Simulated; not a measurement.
# Be2K2F8Pb, PBE: a self-consistent calculation at fixed positions

Program: an electronic-structure code (development build), plane waves with its own PAW datasets. The cell is strained, with displaced atoms. It was generated, and needn't be a real material.

## Input

Lengths are in Å, energies in eV and positions fractional. Keys for the starting density, mixing and convergence are left out.

```yaml
crystal:
  lattice:
    - [5.323452, -0.014686, 0.10717]
    - [-2.674444, 4.681501, -0.076502]
    - [-2.531716, 1.532243, 6.439378]
  atoms:
    - { symbol: Be, position: [0.415333, 0.604831, 0.22213] }
    - { symbol: Be, position: [0.590578, 0.410762, 0.779768] }
    - { symbol: K, position: [0.221879, 0.802711, 0.617298] }
    - { symbol: K, position: [0.774313, 0.199943, 0.37105] }
    - { symbol: F, position: [0.31664, 0.654695, 0.989001] }
    - { symbol: F, position: [0.682455, 0.331949, 0.009347] }
    - { symbol: Pb, position: [0.985136, 0.008074, 0.000259] }
    - { symbol: F, position: [0.267871, 0.725902, 0.297418] }
    - { symbol: F, position: [0.262895, 0.251503, 0.287869] }
    - { symbol: F, position: [0.750604, 0.723891, 0.297784] }
    - { symbol: F, position: [0.736628, 0.293876, 0.7115] }
    - { symbol: F, position: [0.277064, 0.275339, 0.715821] }
    - { symbol: F, position: [0.711589, 0.718961, 0.717685] }
kpoints:
  mp_grid: { grid: [4, 4, 3], shift: [0.5, 0.0, 0.0] }
magnetization:
  spin_polarized: false
scf:
  occupations: { method: fermi_dirac }
  lower_state_search: "off"
hamiltonian:
  pseudopotentials: { kind: paw }
  xc: pbe
basis:
  ecutwfc: 420
```

## Result

- Free energy: -21649.5086 eV per cell, -1665.3468 eV per atom (its zero depends on the PAW datasets)
- Energy extrapolated to zero smearing: -21649.5086 eV per cell
- Valence electrons: 92
- k-points at the start of the run: 24
- Spin: not polarised

Electrons near each atom are the smooth valence density's integral over a sphere (radii in Å: Be 1.31, K 1.40, F 0.96, Pb 1.40). The spheres may overlap, only waves up to 11 Å⁻¹ are summed, and the values aren't ionic charges.

| Atom | Electrons |
|---|---|
| Be 1 | 5.93 |
| Be 2 | 8.26 |
| K 3 | 7.91 |
| K 4 | 7.91 |
| F 5 | 6.78 |
| F 6 | 6.80 |
| Pb 7 | 11.73 |
| F 8 | 6.78 |
| F 9 | 6.77 |
| F 10 | 6.78 |
| F 11 | 6.81 |
| F 12 | 6.82 |
| F 13 | 6.83 |

Long-wave Fourier components of the smooth valence density, as its integral over the cell times exp(-iG·r), in electrons:

| h k l | d, Å | Re | Im |
|---|---|---|---|
| 0 0 1 | 6.496 | 4.77 | -0.01 |
| 0 1 0 | 4.555 | -0.15 | -0.74 |
| 1 0 0 | 4.520 | 0.92 | 0.93 |
| 1 -1 -1 | 4.468 | 1.04 | 1.62 |
| 1 -1 0 | 4.252 | 4.93 | -0.44 |
| 0 1 1 | 4.198 | 4.68 | -3.77 |
| 1 0 -1 | 4.122 | 6.99 | 3.12 |
| 1 0 1 | 3.402 | -0.61 | -0.66 |
| 0 1 -1 | 3.390 | -2.77 | 0.39 |
| 1 -1 -2 | 3.292 | -3.10 | 2.13 |
| 0 0 2 | 3.248 | -11.6 | 1.88 |
| 1 -1 1 | 3.044 | 10.9 | 2.61 |
| 0 1 2 | 2.979 | 9.36 | 0.91 |
| 1 0 -2 | 2.934 | 10.8 | -0.42 |

This state isn't known to be the ground state.
